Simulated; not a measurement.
# Y2Cd2B6, a composed functional: a self-consistent calculation at fixed positions

Program: an electronic-structure code (development build), plane waves with its own PAW datasets. The cell is a known structure type with other elements put in, at an estimated volume. It was generated, and needn't be a real material.

## Input

Lengths are in Å, energies in eV and positions fractional. Keys for the starting density, mixing and convergence are left out.

```yaml
crystal:
  lattice:
    - [1.897084, 3.285857, 0.0]
    - [-3.794178, 0.0, 0.0]
    - [0.0, 0.0, 11.866637]
  atoms:
    - { symbol: "Y", position: [0.0, 0.0, 0.0] }
    - { symbol: "Y", position: [0.0, 0.0, 0.5] }
    - { symbol: Cd, position: [0.66667, 0.33334, 0.25] }
    - { symbol: Cd, position: [0.33333, 0.66667, 0.75] }
    - { symbol: B, position: [0.0, 0.0, 0.25] }
    - { symbol: B, position: [0.0, 0.0, 0.75] }
    - { symbol: B, position: [0.66667, 0.33334, 0.08707] }
    - { symbol: B, position: [0.33333, 0.66667, 0.58707] }
    - { symbol: B, position: [0.66667, 0.33334, 0.41293] }
    - { symbol: B, position: [0.33334, 0.66667, 0.91293] }
kpoints:
  mp_grid: { grid: [6, 6, 2], shift: [0.0, 0.0, 0.0] }
magnetization:
  spin_polarized: false
scf:
  occupations: { method: fermi_dirac, width: 0.0291 }
  lower_state_search: "off"
hamiltonian:
  pseudopotentials: { kind: paw }
  xc: { exchange: slater, correlation: none }
basis:
  ecutwfc: 420
```

## Result

- Free energy: -24113.5866 eV per cell, -2411.3587 eV per atom (its zero depends on the PAW datasets)
- Energy extrapolated to zero smearing: -24113.5758 eV per cell
- Valence electrons: 80
- k-points at the start of the run: 14
- Spin: not polarised

Electrons near each atom are the smooth valence density's integral over a sphere (radii in Å: Y 1.40, Cd 1.40, B 1.15). The spheres may overlap, only waves up to 11 Å⁻¹ are summed, and the values aren't ionic charges.

| Atom | Electrons |
|---|---|
| Y 1 | 9.27 |
| Y 2 | 9.27 |
| Cd 3 | 19.63 |
| Cd 4 | 19.63 |
| B 5 | 2.52 |
| B 6 | 2.52 |
| B 7 | 2.78 |
| B 8 | 2.78 |
| B 9 | 2.78 |
| B 10 | 2.78 |

Long-wave Fourier components of the smooth valence density, as its integral over the cell times exp(-iG·r), in electrons:

| h k l | d, Å | Re | Im |
|---|---|---|---|
| 0 0 2 | 5.933 | -18.2 | 0.00 |
| 0 1 0 | 3.286 | -2.70 | 0.00 |
| 1 0 0 | 3.286 | -2.70 | 0.00 |
| 1 -1 0 | 3.286 | -2.70 | 0.00 |
| 0 1 1 | 3.167 | -26.5 | 0.00 |
| 0 1 -1 | 3.167 | 26.5 | 0.00 |
| 1 0 1 | 3.167 | 26.5 | 0.00 |
| 1 0 -1 | 3.167 | -26.5 | 0.00 |
| 1 -1 1 | 3.167 | -26.5 | 0.00 |
| 1 -1 -1 | 3.167 | 26.5 | 0.00 |
| 0 0 4 | 2.967 | 36.6 | 0.00 |
| 0 1 2 | 2.874 | 19.4 | 0.00 |
| 0 1 -2 | 2.874 | 19.4 | 0.00 |
| 1 0 2 | 2.874 | 19.4 | 0.00 |

This state isn't known to be the ground state.
